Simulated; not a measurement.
# S4Sb4I4, a composed functional: a self-consistent calculation at fixed positions

Program: an electronic-structure code (development build), plane waves with its own PAW datasets. The cell is strained, with displaced atoms. It was generated, and needn't be a real material.

## Input

Lengths are in Å, energies in eV and positions fractional. Keys for the starting density, mixing and convergence are left out.

```yaml
crystal:
  lattice:
    - [8.727953, 0.05224, 0.024926]
    - [0.062111, 10.360313, 0.039611]
    - [0.011995, 0.016032, 4.1594]
  atoms:
    - { symbol: S, position: [0.842319, 0.055956, 0.257002] }
    - { symbol: S, position: [0.166576, 0.944821, 0.755275] }
    - { symbol: S, position: [0.342424, 0.455997, 0.25442] }
    - { symbol: S, position: [0.662921, 0.546057, 0.74778] }
    - { symbol: Sb, position: [0.111505, 0.126776, 0.262882] }
    - { symbol: Sb, position: [0.878992, 0.879057, 0.739534] }
    - { symbol: Sb, position: [0.616973, 0.391787, 0.235063] }
    - { symbol: Sb, position: [0.377613, 0.618721, 0.734264] }
    - { symbol: I, position: [0.506812, 0.83109, 0.240443] }
    - { symbol: I, position: [0.490819, 0.169238, 0.76459] }
    - { symbol: I, position: [0.012143, 0.677942, 0.235938] }
    - { symbol: I, position: [0.98798, 0.33131, 0.74748] }
kpoints:
  mp_grid: { grid: [2, 2, 4], shift: [0.0, 0.0, 0.5] }
magnetization:
  spin_polarized: false
scf:
  occupations: { method: fermi_dirac }
  lower_state_search: "off"
hamiltonian:
  pseudopotentials: { kind: paw }
  xc: { exchange: { rpbe: 0.28, rpw86: 0.72 }, correlation: vwn5 }
basis:
  ecutwfc: 420
```

## Result

- Free energy: -60511.2953 eV per cell, -5042.6079 eV per atom (its zero depends on the PAW datasets)
- Energy extrapolated to zero smearing: -60511.2952 eV per cell
- Valence electrons: 152
- k-points at the start of the run: 8
- Spin: not polarised

Electrons near each atom are the smooth valence density's integral over a sphere (radii in Å: S 1.32, Sb 1.40, I 1.40). The spheres may overlap, only waves up to 11 Å⁻¹ are summed, and the values aren't ionic charges.

| Atom | Electrons |
|---|---|
| S 1 | 5.30 |
| S 2 | 5.22 |
| S 3 | 5.34 |
| S 4 | 5.32 |
| Sb 5 | 12.87 |
| Sb 6 | 12.83 |
| Sb 7 | 12.92 |
| Sb 8 | 12.86 |
| I 9 | 15.09 |
| I 10 | 15.09 |
| I 11 | 15.10 |
| I 12 | 15.10 |

Long-wave Fourier components of the smooth valence density, as its integral over the cell times exp(-iG·r), in electrons:

| h k l | d, Å | Re | Im |
|---|---|---|---|
| 0 1 0 | 10.360 | -0.64 | 0.77 |
| 1 0 0 | 8.727 | 0.20 | -0.05 |
| 1 1 0 | 6.714 | 10.5 | -0.47 |
| 1 -1 0 | 6.636 | 9.02 | 0.63 |
| 0 2 0 | 5.180 | -12.3 | 0.57 |
| 1 2 0 | 4.478 | -28.2 | 1.76 |
| 1 -2 0 | 4.431 | 20.9 | 1.45 |
| 2 0 0 | 4.364 | 48.3 | 0.84 |
| 0 0 1 | 4.159 | 0.99 | 0.02 |
| 2 1 0 | 4.039 | -18.0 | -0.28 |
| 2 -1 0 | 4.004 | 20.1 | 2.12 |
| 0 1 1 | 3.870 | 9.55 | -0.20 |
| 0 1 -1 | 3.850 | -10.4 | -0.32 |
| 1 0 1 | 3.763 | -2.29 | 0.94 |

This state isn't known to be the ground state.
